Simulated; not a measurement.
# Sb2Be2Na2Cl, r2SCAN: a self-consistent calculation at fixed positions

Program: an electronic-structure code (development build), plane waves with its own PAW datasets. The cell is a crystal's, with a point defect. It was generated, and needn't be a real material.

## Input

Lengths are in Å, energies in eV and positions fractional. Keys for the starting density, mixing and convergence are left out.

```yaml
crystal:
  lattice:
    - [4.48308, 0.073961, -0.019992]
    - [-2.177488, 3.656852, -0.042252]
    - [-0.044964, -0.135687, 9.700329]
  atoms:
    - { symbol: Sb, position: [0.385351, 0.658696, 0.260426] }
    - { symbol: Sb, position: [0.655958, 0.30187, 0.747244] }
    - { symbol: Be, position: [0.312573, 0.671511, 0.752979] }
    - { symbol: Be, position: [0.703288, 0.334225, 0.237492] }
    - { symbol: Na, position: [0.005425, 0.999155, 0.988944] }
    - { symbol: Na, position: [0.981445, 0.046381, 0.51318] }
    - { symbol: Cl, position: [0.319549, 0.647555, 0.559115] }
kpoints:
  mp_grid: { grid: [5, 5, 2], shift: [0.5, 0.0, 0.0] }
magnetization:
  spin_polarized: false
scf:
  occupations: { method: fermi_dirac }
  lower_state_search: "off"
hamiltonian:
  pseudopotentials: { kind: paw }
  xc: r2scan
total_charge: -2
basis:
  ecutwfc: 500
```

## Result

- Free energy: -17233.6766 eV per cell, -2461.9538 eV per atom (its zero depends on the PAW datasets)
- Energy extrapolated to zero smearing: -17233.6470 eV per cell
- Valence electrons: 61
- k-points at the start of the run: 26
- Spin: not polarised

Electrons near each atom are the smooth valence density's integral over a sphere (radii in Å: Sb 1.40, Be 1.31, Na 1.40, Cl 1.28). The spheres may overlap, only waves up to 11 Å⁻¹ are summed, and the values aren't ionic charges.

| Atom | Electrons |
|---|---|
| Sb 1 | 13.34 |
| Sb 2 | 13.46 |
| Be 3 | 2.38 |
| Be 4 | 1.73 |
| Na 5 | 8.23 |
| Na 6 | 8.54 |
| Cl 7 | 6.59 |

Long-wave Fourier components of the smooth valence density, as its integral over the cell times exp(-iG·r), in electrons:

| h k l | d, Å | Re | Im |
|---|---|---|---|
| 0 0 1 | 9.697 | -7.05 | 3.71 |
| 0 0 2 | 4.849 | -7.18 | -2.84 |
| 1 0 0 | 3.889 | -2.38 | -1.61 |
| 1 -1 0 | 3.775 | 2.33 | 8.65 |
| 0 1 0 | 3.691 | 1.31 | 0.30 |
| 1 0 -1 | 3.637 | 14.7 | 0.67 |
| 1 0 1 | 3.583 | -9.97 | 5.24 |
| 1 -1 1 | 3.526 | 17.8 | -11.5 |
| 1 -1 -1 | 3.509 | -12.6 | -2.77 |
| 0 1 -1 | 3.482 | -12.4 | -3.85 |
| 0 1 1 | 3.418 | 18.3 | 0.91 |
| 0 0 3 | 3.232 | 0.44 | 6.25 |
| 1 0 -2 | 3.067 | 25.2 | -3.68 |
| 1 0 2 | 3.002 | 23.0 | -3.19 |

This state isn't known to be the ground state.
